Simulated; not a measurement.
# NiAs, r2SCAN: a self-consistent calculation at fixed positions

Program: an electronic-structure code (development build), plane waves with its own PAW datasets. The cell is a known structure type with other elements put in, then strained and with its atoms displaced. It was generated, and needn't be a real material.

## Input

Lengths are in Å, energies in eV and positions fractional. Keys for the starting density, mixing and convergence are left out.

```yaml
crystal:
  lattice:
    - [-0.001967, 2.248438, 2.267666]
    - [2.251752, -0.017847, 2.283545]
    - [2.23363, 2.246196, 0.000275]
  atoms:
    - { symbol: Ni, position: [0.980423, 0.001245, 0.983243] }
    - { symbol: As, position: [0.43346, 0.549227, 0.48491] }
kpoints:
  mp_grid: { grid: [7, 7, 7], shift: [0.5, 0.0, 0.5] }
magnetization:
  spin_polarized: false
scf:
  occupations: { method: fermi_dirac, width: 0.0145 }
  lower_state_search: "off"
hamiltonian:
  pseudopotentials: { kind: paw }
  xc: r2scan
basis:
  ecutwfc: 500
```

## Result

- Free energy: -10708.9434 eV per cell, -5354.4717 eV per atom (its zero depends on the PAW datasets)
- Energy extrapolated to zero smearing: -10708.9428 eV per cell
- Valence electrons: 33
- k-points at the start of the run: 172
- Spin: not polarised

Electrons near each atom are the smooth valence density's integral over a sphere (radii in Å: Ni 1.38, As 1.40). The spheres may overlap, only waves up to 11 Å⁻¹ are summed, and the values aren't ionic charges.

| Atom | Electrons |
|---|---|
| Ni 1 | 18.74 |
| As 2 | 14.92 |

Long-wave Fourier components of the smooth valence density, as the integral over the cell of the density times exp(-iG·r), in electrons:

| h k l | d, Å | Re | Im |
|---|---|---|---|
| 0 1 0 | 2.628 | 4.02 | 2.73 |
| 1 0 0 | 2.603 | 4.28 | -2.18 |
| 1 1 1 | 2.600 | 3.46 | 0.94 |
| 0 0 1 | 2.600 | 3.55 | 0.47 |
| 1 1 0 | 2.275 | 19.6 | 2.22 |
| 1 0 1 | 2.256 | 18.3 | 6.54 |
| 0 1 1 | 2.244 | 19.3 | -0.56 |
| 0 1 -1 | 1.608 | 13.5 | -3.14 |
| 1 2 1 | 1.603 | 13.8 | 1.20 |
| 1 -1 0 | 1.598 | 12.5 | 4.75 |
| 2 1 1 | 1.597 | 12.4 | 6.04 |
| 1 0 -1 | 1.592 | 13.6 | 1.89 |
| 1 1 2 | 1.584 | 13.1 | 4.27 |
| 1 2 0 | 1.376 | 2.54 | 1.67 |

This state isn't known to be the ground state. Spin polarisation was switched off, and a magnetic state may lie much lower.
